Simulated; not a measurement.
# Os2Si2La, PBE +U with spin-orbit coupling: a self-consistent calculation at fixed positions

Program: an electronic-structure code (development build), plane waves with its own PAW datasets. The cell is strained, with displaced atoms. It was generated, and needn't be a real material.

## Input

Lengths are in Å, energies in eV and positions fractional. Keys for the starting density, mixing and convergence are left out.

```yaml
crystal:
  lattice:
    - [-0.016487, 4.425318, -0.030595]
    - [4.229115, -0.016487, -0.036509]
    - [2.150047, 2.241064, -5.070005]
  atoms:
    - { symbol: Os, position: [0.745179, 0.22754, 0.477733] }
    - { symbol: Os, position: [0.255339, 0.747054, 0.532505] }
    - { symbol: Si, position: [0.346964, 0.397271, 0.243296] }
    - { symbol: Si, position: [0.616044, 0.584216, 0.794017] }
    - { symbol: La, position: [0.973459, 0.996366, 0.992185] }
kpoints:
  mp_grid: { grid: [5, 5, 4], shift: [0.0, 0.5, 0.0] }
magnetization:
  noncollinear: true
  spin_orbit: true
scf:
  occupations: { method: methfessel_paxton, width: 0.173 }
hamiltonian:
  pseudopotentials: { kind: paw_fr }
  xc: pbe
  hubbard:
    projectors: all-electron-ortho-atomic
    sites: [{ species: Os, l: d, u: 2.19, j: 0.88 }]
basis:
  ecutwfc: 420
```

## Result

- Free energy: -30354.0633 eV per cell, -6070.8127 eV per atom (its zero depends on the PAW datasets)
- Energy extrapolated to zero smearing: -30354.0623 eV per cell
- Valence electrons: 51
- k-points at the start of the run: 51
- Spin: spinor wavefunctions, with every site's spin moment under 0.01 μB

Electrons near each atom are the smooth valence density's integral over a sphere (radii in Å: Os 1.40, Si 1.40, La 1.40). The spheres may overlap, only waves up to 11 Å⁻¹ are summed, and the values aren't ionic charges.

| Atom | Electrons |
|---|---|
| Os 1 | 14.79 |
| Os 2 | 14.80 |
| Si 3 | 3.76 |
| Si 4 | 3.66 |
| La 5 | 8.26 |

Eigenvalues of the Hubbard occupation matrices (spin and orbital together):

- Os 1 5d: 0.60 0.60 0.64 0.64 0.68 0.68 0.80 0.80 0.83 0.83
- Os 2 5d: 0.61 0.61 0.65 0.65 0.68 0.68 0.80 0.80 0.82 0.82

Long-wave Fourier components of the smooth valence density, as its integral over the cell times exp(-iG·r), in electrons:

| h k l | d, Å | Re | Im |
|---|---|---|---|
| 0 0 1 | 5.035 | -17.4 | 1.09 |
| 1 0 1 | 4.073 | 7.31 | 1.16 |
| 1 0 0 | 4.030 | 2.65 | 0.71 |
| 0 1 1 | 3.923 | -2.03 | 0.33 |
| 0 1 0 | 3.875 | 4.02 | 0.06 |
| 1 -1 0 | 3.069 | -12.2 | 2.27 |
| 1 1 1 | 3.045 | -11.6 | 0.29 |
| 1 0 2 | 2.693 | -2.22 | 1.19 |
| 1 0 -1 | 2.656 | 1.77 | 0.51 |
| 0 1 2 | 2.652 | 10.2 | 0.33 |
| 1 1 2 | 2.632 | 17.3 | 1.04 |
| 1 -1 -1 | 2.624 | 18.2 | -0.49 |
| 1 -1 1 | 2.618 | 18.7 | -1.21 |
| 0 1 -1 | 2.607 | 5.21 | 0.20 |

This state isn't known to be the ground state.
